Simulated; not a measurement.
# Br2O4Li2H8, a composed functional: a self-consistent calculation at fixed positions

Program: an electronic-structure code (development build), plane waves with its own PAW datasets. The cell is a crystal's, with a point defect. It was generated, and needn't be a real material.

## Input

Lengths are in Å, energies in eV and positions fractional. Keys for the starting density, mixing and convergence are left out.

```yaml
crystal:
  lattice:
    - [5.273256, 0.027541, -0.007349]
    - [2.662843, 5.907003, -0.049869]
    - [0.888338, 2.706685, 5.835889]
  atoms:
    - { symbol: Br, position: [0.251462, 0.127169, 0.231878] }
    - { symbol: O, position: [0.745108, 0.878141, 0.765143] }
    - { symbol: Li, position: [0.308314, 0.380125, 0.484233] }
    - { symbol: Li, position: [0.689331, 0.624606, 0.515599] }
    - { symbol: O, position: [0.983598, 0.716646, 0.297834] }
    - { symbol: O, position: [0.009061, 0.283307, 0.706622] }
    - { symbol: Br, position: [0.612981, 0.482521, 0.288958] }
    - { symbol: O, position: [0.389574, 0.518264, 0.711203] }
    - { symbol: H, position: [0.982417, 0.859285, 0.315157] }
    - { symbol: H, position: [0.019818, 0.138087, 0.683637] }
    - { symbol: H, position: [0.811963, 0.364961, 0.303644] }
    - { symbol: H, position: [0.191007, 0.625307, 0.706341] }
    - { symbol: H, position: [0.581862, 0.624716, 0.138052] }
    - { symbol: H, position: [0.419544, 0.37776, 0.864592] }
    - { symbol: H, position: [0.964559, 0.776631, 0.130609] }
    - { symbol: H, position: [0.035368, 0.21891, 0.873958] }
kpoints:
  mp_grid: { grid: [4, 4, 3], shift: [0.5, 0.5, 0.0] }
magnetization:
  spin_polarized: false
scf:
  occupations: { method: gaussian, width: 0.1238 }
  lower_state_search: "off"
hamiltonian:
  pseudopotentials: { kind: paw }
  xc: { exchange: { rpbe: 0.55, slater: 0.45 }, correlation: pbesol }
total_charge: 2
basis:
  ecutwfc: 420
```

## Result

- Free energy: -8234.1830 eV per cell, -514.6364 eV per atom (its zero depends on the PAW datasets)
- Energy extrapolated to zero smearing: -8234.0977 eV per cell
- Valence electrons: 50
- k-points at the start of the run: 24
- Spin: not polarised

Electrons near each atom are the smooth valence density's integral over a sphere (radii in Å: Br 1.40, O 0.95, Li 1.40, H 0.66). The spheres may overlap, only waves up to 11 Å⁻¹ are summed, and the values aren't ionic charges.

| Atom | Electrons |
|---|---|
| Br 1 | 5.88 |
| O 2 | 5.10 |
| Li 3 | 3.28 |
| Li 4 | 3.19 |
| O 5 | 5.95 |
| O 6 | 5.92 |
| Br 7 | 7.05 |
| O 8 | 5.93 |
| H 9 | 1.01 |
| H 10 | 0.97 |
| H 11 | 1.23 |
| H 12 | 0.99 |
| H 13 | 1.22 |
| H 14 | 0.96 |
| H 15 | 0.97 |
| H 16 | 0.97 |

Long-wave Fourier components of the smooth valence density, as its integral over the cell times exp(-iG·r), in electrons:

| h k l | d, Å | Re | Im |
|---|---|---|---|
| 0 0 1 | 5.858 | -8.59 | 0.37 |
| 0 1 0 | 5.367 | -9.63 | 0.06 |
| 0 1 1 | 5.158 | 10.0 | -0.51 |
| 1 0 0 | 4.790 | 3.10 | 0.22 |
| 1 1 0 | 4.599 | -2.13 | 0.51 |
| 1 1 1 | 4.316 | -2.36 | 0.43 |
| 1 0 -1 | 3.802 | 0.69 | 1.18 |
| 1 0 1 | 3.621 | -1.11 | -0.97 |
| 0 1 -1 | 3.331 | 1.94 | 0.26 |
| 0 1 2 | 3.183 | -2.80 | -0.05 |
| 1 1 -1 | 3.176 | 0.59 | -0.81 |
| 1 2 1 | 3.154 | 0.89 | -2.52 |
| 1 -1 -1 | 3.034 | 17.5 | -1.89 |
| 1 -1 0 | 3.025 | 13.4 | 2.50 |

This state isn't known to be the ground state.
